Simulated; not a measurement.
# Cu2Br2, a composed functional: a self-consistent calculation at fixed positions

Program: an electronic-structure code (development build), plane waves with its own PAW datasets. The cell matches entry 9008864 of the Crystallography Open Database, at 1.022 times its volume per atom.

## Input

Lengths are in Å, energies in eV and positions fractional. Keys for the starting density, mixing and convergence are left out.

```yaml
crystal:
  lattice:
    - [2.045042, 3.542114, 0.0]
    - [-2.045042, 3.542114, 0.0]
    - [0.0, 0.0, 6.709351]
  atoms:
    - { symbol: Cu, position: [0.33333, 0.33334, 0.0] }
    - { symbol: Cu, position: [0.66666, 0.66667, 0.5] }
    - { symbol: Br, position: [0.33333, 0.33334, 0.385] }
    - { symbol: Br, position: [0.66666, 0.66667, 0.885] }
kpoints:
  mp_grid: { grid: [3, 3, 2], shift: [0, 0, 0] }
magnetization:
  spin_polarized: false
scf:
  occupations: { method: cold, width: 0.0115 }
hamiltonian:
  pseudopotentials: { kind: paw }
  xc: { preset: r2scan0, exx: 0.252 }
basis:
  ecutwfc: 500
```

## Result

The hybrid ran on the mesh above. Its free energy and density were then corrected to a 5×5×3 mesh, by adding the change that an r2SCAN run showed between the two meshes.

- Free energy: -18844.8491 eV per cell, -4711.2123 eV per atom (its zero depends on the PAW datasets)
- Valence electrons: 52
- k-points at the start of the run: 6
- Spin: not polarised

Electrons near each atom are the smooth valence density's integral over a sphere (radii in Å: Cu 1.40, Br 1.40). The spheres may overlap, only waves up to 11 Å⁻¹ are summed, and the values aren't ionic charges.

| Atom | Electrons |
|---|---|
| Cu 1 | 18.33 |
| Cu 2 | 18.33 |
| Br 3 | 6.21 |
| Br 4 | 6.21 |

Long-wave Fourier components of the smooth valence density, as its integral over the cell times exp(-iG·r), in electrons:

| h k l | d, Å | Re | Im |
|---|---|---|---|
| 0 1 0 | 3.542 | -19.3 | 0.00 |
| 1 1 0 | 3.542 | -19.3 | 0.00 |
| 1 0 0 | 3.542 | -19.3 | 0.00 |
| 0 0 2 | 3.355 | 31.5 | 6.81 |
| 0 1 1 | 3.132 | -3.51 | -21.8 |
| 0 1 -1 | 3.132 | 3.51 | -21.8 |
| 1 0 1 | 3.132 | -3.51 | -21.8 |
| 1 0 -1 | 3.132 | 3.51 | -21.8 |
| 1 1 1 | 3.132 | 3.51 | 21.8 |
| 1 1 -1 | 3.132 | -3.51 | 21.8 |
| 0 1 2 | 2.436 | -13.4 | -1.71 |
| 0 1 -2 | 2.436 | -13.4 | 1.71 |
| 1 1 2 | 2.436 | -13.4 | -1.71 |
| 1 1 -2 | 2.436 | -13.4 | 1.71 |

This state isn't known to be the ground state.
